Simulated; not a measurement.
# Br2F6Rb2Te2, PBE: a self-consistent calculation at fixed positions

Program: an electronic-structure code (development build), plane waves with its own PAW datasets. The cell is a known structure type with other elements put in, then strained and with its atoms displaced. It was generated, and needn't be a real material.

## Input

Lengths are in Å, energies in eV and positions fractional. Keys for the starting density, mixing and convergence are left out.

```yaml
crystal:
  lattice:
    - [7.795627, 0.047077, 0.080694]
    - [-1.0359, 4.315105, -0.062663]
    - [-3.000877, -2.52458, 8.082249]
  atoms:
    - { symbol: Br, position: [0.766618, 0.431683, 0.07137] }
    - { symbol: Br, position: [0.232304, 0.569218, 0.929679] }
    - { symbol: F, position: [0.437188, 0.409467, 0.321615] }
    - { symbol: F, position: [0.562134, 0.596652, 0.680878] }
    - { symbol: Rb, position: [0.690792, 0.010218, 0.347762] }
    - { symbol: Rb, position: [0.314195, 0.994852, 0.654988] }
    - { symbol: Te, position: [0.160304, 0.307455, 0.207964] }
    - { symbol: Te, position: [0.835254, 0.684466, 0.791973] }
    - { symbol: F, position: [0.132006, 0.315354, 0.421354] }
    - { symbol: F, position: [0.873219, 0.684658, 0.58435] }
    - { symbol: F, position: [0.23699, 0.768131, 0.296734] }
    - { symbol: F, position: [0.759807, 0.234783, 0.700009] }
kpoints:
  mp_grid: { grid: [3, 5, 3], shift: [0.5, 0.0, 0.5] }
magnetization:
  spin_polarized: false
scf:
  occupations: { method: fermi_dirac }
  lower_state_search: "off"
hamiltonian:
  pseudopotentials: { kind: paw }
  xc: pbe
basis:
  ecutwfc: 420
```

## Result

- Free energy: -30914.0940 eV per cell, -2576.1745 eV per atom (its zero depends on the PAW datasets)
- Energy extrapolated to zero smearing: -30913.9494 eV per cell
- Valence electrons: 106
- k-points at the start of the run: 23
- Spin: not polarised

Electrons near each atom are the smooth valence density's integral over a sphere (radii in Å: Br 1.40, F 0.96, Rb 1.40, Te 1.40). The spheres may overlap, only waves up to 11 Å⁻¹ are summed, and the values aren't ionic charges.

| Atom | Electrons |
|---|---|
| Br 1 | 6.03 |
| Br 2 | 6.02 |
| F 3 | 6.72 |
| F 4 | 6.73 |
| Rb 5 | 7.45 |
| Rb 6 | 7.45 |
| Te 7 | 14.30 |
| Te 8 | 14.41 |
| F 9 | 6.71 |
| F 10 | 6.71 |
| F 11 | 6.74 |
| F 12 | 6.77 |

Long-wave Fourier components of the smooth valence density, as its integral over the cell times exp(-iG·r), in electrons:

| h k l | d, Å | Re | Im |
|---|---|---|---|
| 0 0 1 | 8.082 | -11.7 | 0.24 |
| 1 0 0 | 6.982 | 8.05 | 0.10 |
| 1 0 -1 | 6.755 | 33.7 | 0.49 |
| 1 0 1 | 4.484 | -23.0 | -0.35 |
| 1 0 -2 | 4.306 | -2.63 | 0.04 |
| 0 1 -1 | 4.227 | 14.9 | 0.79 |
| 1 -1 0 | 4.176 | 9.06 | -0.23 |
| 0 1 0 | 4.113 | -19.0 | -0.20 |
| 0 0 2 | 4.041 | -29.3 | -0.28 |
| 1 -1 1 | 3.832 | 19.8 | -0.44 |
| 2 0 -1 | 3.792 | 19.1 | -0.04 |
| 1 -1 -1 | 3.599 | -25.6 | 0.03 |
| 2 0 0 | 3.491 | -27.3 | -0.26 |
| 0 1 -2 | 3.462 | 5.75 | -0.18 |

This state isn't known to be the ground state.
